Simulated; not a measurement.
# NEu3In, a composed functional: a self-consistent calculation at fixed positions

Program: an electronic-structure code (development build), plane waves with its own PAW datasets. The cell is a known structure type with other elements put in, at an estimated volume. It was generated, and needn't be a real material.

## Input

Lengths are in Å, energies in eV and positions fractional. Keys for the starting density, mixing and convergence are left out.

```yaml
crystal:
  lattice:
    - [5.070607, 0.0, 0.0]
    - [0.0, 5.070607, 0.0]
    - [0.0, 0.0, 5.070607]
  atoms:
    - { symbol: "N", position: [0.5, 0.5, 0.5] }
    - { symbol: Eu, position: [0.5, 0.5, 0.0], spin: 7.0 }
    - { symbol: Eu, position: [0.0, 0.5, 0.5], spin: 7.0 }
    - { symbol: Eu, position: [0.5, 0.0, 0.5], spin: 7.0 }
    - { symbol: In, position: [0.0, 0.0, 0.0] }
kpoints:
  mp_grid: { grid: [4, 4, 4], shift: [0, 0, 0] }
magnetization:
  spin_polarized: true
scf:
  occupations: { method: fermi_dirac, width: 0.0321 }
hamiltonian:
  pseudopotentials: { kind: paw }
  xc:
    exchange: pbe
    correlation: pbe
    exx: { coeff: 0.287, omega: 0.32 }
basis:
  ecutwfc: 420
```

## Result

- Free energy: -32295.9562 eV per cell, -6459.1912 eV per atom (its zero depends on the PAW datasets)
- Energy extrapolated to zero smearing: -32295.9473 eV per cell
- Valence electrons: 69
- k-points at the start of the run: 10
- Spin: collinear
- Total spin moment of the cell: about 21.9 μB

Electrons near each atom are the smooth valence density's integral over a sphere (radii in Å: N 1.02, Eu 1.40, In 1.40). The spheres may overlap, only waves up to 11 Å⁻¹ are summed, and the values aren't ionic charges. The spin moments are the program's own, from other spheres that don't overlap.

| Atom | Electrons | Spin moment, μB |
|---|---|---|
| N 1 | 4.78 | -0.34 |
| Eu 2 | 14.91 | 6.76 |
| Eu 3 | 14.91 | 6.76 |
| Eu 4 | 14.91 | 6.76 |
| In 5 | 11.46 | 0.34 |

Long-wave Fourier components of the smooth valence density, as the integral over the cell of the density times exp(-iG·r), in electrons:

| h k l | d, Å | Re | Im |
|---|---|---|---|
| 0 0 1 | 5.071 | -7.58 | 0.00 |
| 0 1 0 | 5.071 | -7.58 | 0.00 |
| 1 0 0 | 5.071 | -7.58 | 0.00 |
| 0 1 1 | 3.586 | 1.59 | 0.00 |
| 0 1 -1 | 3.586 | 1.59 | 0.00 |
| 1 0 1 | 3.586 | 1.59 | 0.00 |
| 1 0 -1 | 3.586 | 1.59 | 0.00 |
| 1 1 0 | 3.586 | 1.59 | 0.00 |
| 1 -1 0 | 3.586 | 1.59 | 0.00 |
| 1 1 1 | 2.928 | 32.6 | 0.00 |
| 1 1 -1 | 2.928 | 32.6 | 0.00 |
| 1 -1 1 | 2.928 | 32.6 | 0.00 |
| 1 -1 -1 | 2.928 | 32.6 | 0.00 |
| 0 0 2 | 2.535 | 34.4 | 0.00 |

This state isn't known to be the ground state.
